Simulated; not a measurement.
# K4I3Sn, B3LYP: a self-consistent calculation at fixed positions

Program: an electronic-structure code (development build), plane waves with its own PAW datasets. The cell is a known structure type with other elements put in, at an estimated volume. It was generated, and needn't be a real material.

## Input

Lengths are in Å, energies in eV and positions fractional. Keys for the starting density, mixing and convergence are left out.

```yaml
crystal:
  lattice:
    - [7.009403, 0.0, 0.0]
    - [0.0, 7.009403, 0.0]
    - [0.0, 0.0, 7.009403]
  atoms:
    - { symbol: K, position: [0.0, 0.0, 0.0] }
    - { symbol: K, position: [0.5, 0.5, 0.0] }
    - { symbol: K, position: [0.5, 0.0, 0.5] }
    - { symbol: K, position: [0.0, 0.5, 0.5] }
    - { symbol: I, position: [0.0, 0.5, 0.0] }
    - { symbol: I, position: [0.0, 0.0, 0.5] }
    - { symbol: I, position: [0.5, 0.0, 0.0] }
    - { symbol: Sn, position: [0.5, 0.5, 0.5] }
kpoints:
  mp_grid: { grid: [2, 2, 2], shift: [0, 0, 0] }
magnetization:
  spin_polarized: false
scf:
  occupations: { method: fermi_dirac }
hamiltonian:
  pseudopotentials: { kind: paw }
  xc: b3lyp
basis:
  ecutwfc: 420
```

## Result

The hybrid ran on the mesh above. Its free energy and density were then corrected to a 3×3×3 mesh, by adding the change that a BLYP run showed between the two meshes.

- Free energy: -34807.1189 eV per cell, -4350.8899 eV per atom (its zero depends on the PAW datasets)
- Valence electrons: 101
- k-points at the start of the run: 4
- Spin: not polarised

Electrons near each atom are the smooth valence density's integral over a sphere (radii in Å: K 1.40, I 1.40, Sn 1.40). The spheres may overlap, only waves up to 11 Å⁻¹ are summed, and the values aren't ionic charges.

| Atom | Electrons |
|---|---|
| K 1 | 7.83 |
| K 2 | 7.85 |
| K 3 | 7.85 |
| K 4 | 7.85 |
| I 5 | 15.17 |
| I 6 | 15.17 |
| I 7 | 15.17 |
| Sn 8 | 12.14 |

Long-wave Fourier components of the smooth valence density, as its integral over the cell times exp(-iG·r), in electrons:

| h k l | d, Å | Re | Im |
|---|---|---|---|
| 0 0 1 | 7.009 | 2.90 | 0.00 |
| 0 1 0 | 7.009 | 2.90 | 0.00 |
| 1 0 0 | 7.009 | 2.90 | 0.00 |
| 0 1 1 | 4.956 | -2.73 | 0.00 |
| 0 1 -1 | 4.956 | -2.73 | 0.00 |
| 1 0 1 | 4.956 | -2.73 | 0.00 |
| 1 0 -1 | 4.956 | -2.73 | 0.00 |
| 1 1 0 | 4.956 | -2.73 | 0.00 |
| 1 -1 0 | 4.956 | -2.73 | 0.00 |
| 1 1 1 | 4.047 | -22.9 | 0.00 |
| 1 1 -1 | 4.047 | -22.9 | 0.00 |
| 1 -1 1 | 4.047 | -22.9 | 0.00 |
| 1 -1 -1 | 4.047 | -22.9 | 0.00 |
| 0 0 2 | 3.505 | 66.5 | 0.00 |

This state isn't known to be the ground state.
